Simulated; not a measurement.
# Ba3O6Zn3, r2SCAN with spin-orbit coupling: a self-consistent calculation at fixed positions

Program: an electronic-structure code (development build), plane waves with its own PAW datasets. The cell is strained, with displaced atoms. It was generated, and needn't be a real material.

## Input

Lengths are in Å, energies in eV and positions fractional. Keys for the starting density, mixing and convergence are left out.

```yaml
crystal:
  lattice:
    - [6.015552, 0.003504, -0.098175]
    - [-3.004741, 5.239204, 0.013508]
    - [-0.112319, -0.047002, 6.871082]
  atoms:
    - { symbol: Ba, position: [0.340986, 0.993226, 0.350119] }
    - { symbol: Ba, position: [0.009885, 0.376764, 0.652638] }
    - { symbol: Ba, position: [0.658886, 0.658055, 0.010753] }
    - { symbol: O, position: [0.707802, 0.125484, 0.028482] }
    - { symbol: O, position: [0.864326, 0.574463, 0.363191] }
    - { symbol: O, position: [0.420303, 0.298423, 0.708073] }
    - { symbol: O, position: [0.117044, 0.694941, 0.963728] }
    - { symbol: O, position: [0.536388, 0.854965, 0.635445] }
    - { symbol: O, position: [0.294503, 0.410497, 0.289165] }
    - { symbol: Zn, position: [0.431186, 0.984379, 0.828818] }
    - { symbol: Zn, position: [0.000834, 0.422889, 0.166208] }
    - { symbol: Zn, position: [0.589059, 0.589569, 0.523832] }
kpoints:
  mp_grid: { grid: [4, 4, 3], shift: [0.5, 0.5, 0.0] }
magnetization:
  noncollinear: true
  spin_orbit: true
scf:
  occupations: { method: fermi_dirac }
hamiltonian:
  pseudopotentials: { kind: paw_fr }
  xc: r2scan
basis:
  ecutwfc: 500
```

## Result

- Free energy: -31245.3525 eV per cell, -2603.7794 eV per atom (its zero depends on the PAW datasets)
- Energy extrapolated to zero smearing: -31245.3525 eV per cell
- Valence electrons: 102
- k-points at the start of the run: 24
- Spin: spinor wavefunctions, with every site's spin moment under 0.01 μB

Electrons near each atom are the smooth valence density's integral over a sphere (radii in Å: Ba 1.40, O 0.95, Zn 1.40). The spheres may overlap, only waves up to 11 Å⁻¹ are summed, and the values aren't ionic charges.

| Atom | Electrons |
|---|---|
| Ba 1 | 7.38 |
| Ba 2 | 7.36 |
| Ba 3 | 7.39 |
| O 4 | 5.66 |
| O 5 | 5.66 |
| O 6 | 5.64 |
| O 7 | 5.65 |
| O 8 | 5.73 |
| O 9 | 5.63 |
| Zn 10 | 11.92 |
| Zn 11 | 11.71 |
| Zn 12 | 11.57 |

Long-wave Fourier components of the smooth valence density, as the integral over the cell of the density times exp(-iG·r), in electrons:

| h k l | d, Å | Re | Im |
|---|---|---|---|
| 0 0 1 | 6.868 | -0.47 | 1.54 |
| 0 1 0 | 5.241 | -15.5 | 2.78 |
| 1 0 0 | 5.218 | -14.1 | -0.32 |
| 1 -1 0 | 5.214 | -15.6 | 0.59 |
| 1 0 -1 | 4.227 | 8.76 | 19.6 |
| 1 -1 -1 | 4.197 | -17.9 | 2.58 |
| 0 1 -1 | 4.194 | 11.7 | -16.5 |
| 0 1 1 | 4.139 | 6.04 | 13.7 |
| 1 -1 1 | 4.110 | -17.3 | 0.36 |
| 1 0 1 | 4.086 | 10.7 | -18.3 |
| 0 0 2 | 3.434 | -0.22 | -3.16 |
| 1 1 0 | 3.022 | -23.0 | -11.7 |
| 1 -2 0 | 3.020 | -21.3 | -7.27 |
| 2 -1 0 | 3.007 | -18.3 | 8.49 |

This state isn't known to be the ground state.
